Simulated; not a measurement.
# Sr2InTaO6, PBE: a self-consistent calculation at fixed positions

Program: an electronic-structure code (development build), plane waves with its own PAW datasets. The cell is strained, with displaced atoms. It was generated, and needn't be a real material.

## Input

Lengths are in Å, energies in eV and positions fractional. Keys for the starting density, mixing and convergence are left out.

```yaml
crystal:
  lattice:
    - [0.048503, 4.155035, 4.198965]
    - [4.018517, 0.092472, 4.154996]
    - [4.058153, 4.150702, 0.052836]
  atoms:
    - { symbol: Sr, position: [0.255407, 0.338335, 0.229669] }
    - { symbol: Sr, position: [0.783054, 0.7137, 0.734979] }
    - { symbol: In, position: [0.007201, 0.971001, 0.998201] }
    - { symbol: Ta, position: [0.491334, 0.482666, 0.482954] }
    - { symbol: O, position: [0.73625, 0.288548, 0.223951] }
    - { symbol: O, position: [0.275394, 0.728123, 0.234855] }
    - { symbol: O, position: [0.277961, 0.751738, 0.753862] }
    - { symbol: O, position: [0.708067, 0.295804, 0.726623] }
    - { symbol: O, position: [0.271355, 0.248805, 0.751344] }
    - { symbol: O, position: [0.761716, 0.741039, 0.253648] }
kpoints:
  mp_grid: { grid: [4, 4, 4], shift: [0.0, 0.0, 0.5] }
magnetization:
  spin_polarized: false
scf:
  occupations: { method: fermi_dirac }
  lower_state_search: "off"
hamiltonian:
  pseudopotentials: { kind: paw }
  xc: pbe
basis:
  ecutwfc: 420
```

## Result

- Free energy: -26032.1211 eV per cell, -2603.2121 eV per atom (its zero depends on the PAW datasets)
- Energy extrapolated to zero smearing: -26032.1211 eV per cell
- Valence electrons: 82
- k-points at the start of the run: 32
- Spin: not polarised

Electrons near each atom are the smooth valence density's integral over a sphere (radii in Å: Sr 1.40, In 1.40, Ta 1.40, O 0.95). The spheres may overlap, only waves up to 11 Å⁻¹ are summed, and the values aren't ionic charges.

| Atom | Electrons |
|---|---|
| Sr 1 | 8.13 |
| Sr 2 | 8.00 |
| In 3 | 12.15 |
| Ta 4 | 12.28 |
| O 5 | 5.81 |
| O 6 | 5.83 |
| O 7 | 5.78 |
| O 8 | 5.73 |
| O 9 | 5.75 |
| O 10 | 5.73 |

Long-wave Fourier components of the smooth valence density, as the integral over the cell of the density times exp(-iG·r), in electrons:

| h k l | d, Å | Re | Im |
|---|---|---|---|
| 1 1 1 | 4.796 | 5.22 | -1.60 |
| 1 0 0 | 4.719 | -2.24 | -1.12 |
| 0 0 1 | 4.716 | 1.61 | -0.80 |
| 0 1 0 | 4.654 | -8.44 | 2.02 |
| 1 1 0 | 4.150 | 16.7 | 4.82 |
| 1 0 1 | 4.105 | 15.9 | -1.60 |
| 0 1 1 | 4.013 | 16.1 | 5.45 |
| 2 1 1 | 2.953 | 13.0 | -0.66 |
| 1 1 2 | 2.901 | 12.9 | 0.36 |
| 1 2 1 | 2.888 | 10.3 | 5.16 |
| 0 1 -1 | 2.885 | 12.3 | -1.38 |
| 1 0 -1 | 2.882 | 13.0 | -1.56 |
| 1 -1 0 | 2.839 | 13.0 | -4.54 |
| 2 2 1 | 2.515 | -0.64 | 0.92 |

This state isn't known to be the ground state.
